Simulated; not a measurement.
# Cl8Re, r2SCAN: a self-consistent calculation at fixed positions

Program: an electronic-structure code (development build), plane waves with its own PAW datasets. The cell is a known structure type with other elements put in, then strained and with its atoms displaced. It was generated, and needn't be a real material.

## Input

Lengths are in Å, energies in eV and positions fractional. Keys for the starting density, mixing and convergence are left out.

```yaml
crystal:
  lattice:
    - [-0.000796, 4.779221, 4.773461]
    - [4.777365, -0.000926, 4.773591]
    - [4.77715, 4.779137, -0.000711]
  atoms:
    - { symbol: Cl, position: [0.213847, 0.266799, 0.292129] }
    - { symbol: Cl, position: [0.733112, 0.708546, 0.823998] }
    - { symbol: Cl, position: [0.739167, 0.200431, 0.292861] }
    - { symbol: Cl, position: [0.187015, 0.763253, 0.277861] }
    - { symbol: Cl, position: [0.270095, 0.777514, 0.735404] }
    - { symbol: Cl, position: [0.760163, 0.231518, 0.765324] }
    - { symbol: Cl, position: [0.211691, 0.239336, 0.791293] }
    - { symbol: Cl, position: [0.782143, 0.756557, 0.244613] }
    - { symbol: Re, position: [0.99801, 0.988726, 0.993324] }
kpoints:
  mp_grid: { grid: [3, 3, 3], shift: [0.0, 0.0, 0.0] }
magnetization:
  spin_polarized: false
scf:
  occupations: { method: fermi_dirac }
  lower_state_search: "off"
hamiltonian:
  pseudopotentials: { kind: paw }
  xc: r2scan
basis:
  ecutwfc: 500
```

## Result

- Free energy: -19551.7483 eV per cell, -2172.4165 eV per atom (its zero depends on the PAW datasets)
- Energy extrapolated to zero smearing: -19551.6398 eV per cell
- Valence electrons: 71
- k-points at the start of the run: 14
- Spin: not polarised

Electrons near each atom are the smooth valence density's integral over a sphere (radii in Å: Cl 1.28, Re 1.40). The spheres may overlap, only waves up to 11 Å⁻¹ are summed, and the values aren't ionic charges.

| Atom | Electrons |
|---|---|
| Cl 1 | 5.98 |
| Cl 2 | 5.98 |
| Cl 3 | 6.12 |
| Cl 4 | 6.20 |
| Cl 5 | 6.18 |
| Cl 6 | 6.21 |
| Cl 7 | 6.21 |
| Cl 8 | 6.29 |
| Re 9 | 13.91 |

Long-wave Fourier components of the smooth valence density, as its integral over the cell times exp(-iG·r), in electrons:

| h k l | d, Å | Re | Im |
|---|---|---|---|
| 0 1 0 | 5.517 | 14.4 | 0.86 |
| 1 0 0 | 5.516 | 16.7 | 0.78 |
| 0 0 1 | 5.516 | 12.4 | 0.05 |
| 1 1 1 | 5.515 | 16.5 | 1.16 |
| 1 0 1 | 4.780 | 11.3 | 0.20 |
| 0 1 1 | 4.778 | 11.0 | 2.25 |
| 1 1 0 | 4.774 | 10.9 | 0.35 |
| 1 -1 0 | 3.379 | 9.22 | -0.14 |
| 1 1 2 | 3.379 | 7.78 | -1.90 |
| 0 1 -1 | 3.378 | 7.51 | 2.56 |
| 2 1 1 | 3.377 | 9.78 | -0.10 |
| 1 0 -1 | 3.377 | 8.12 | 4.58 |
| 1 2 1 | 3.377 | 9.45 | 2.29 |
| 1 -1 1 | 2.882 | 9.82 | -1.06 |

This state isn't known to be the ground state.
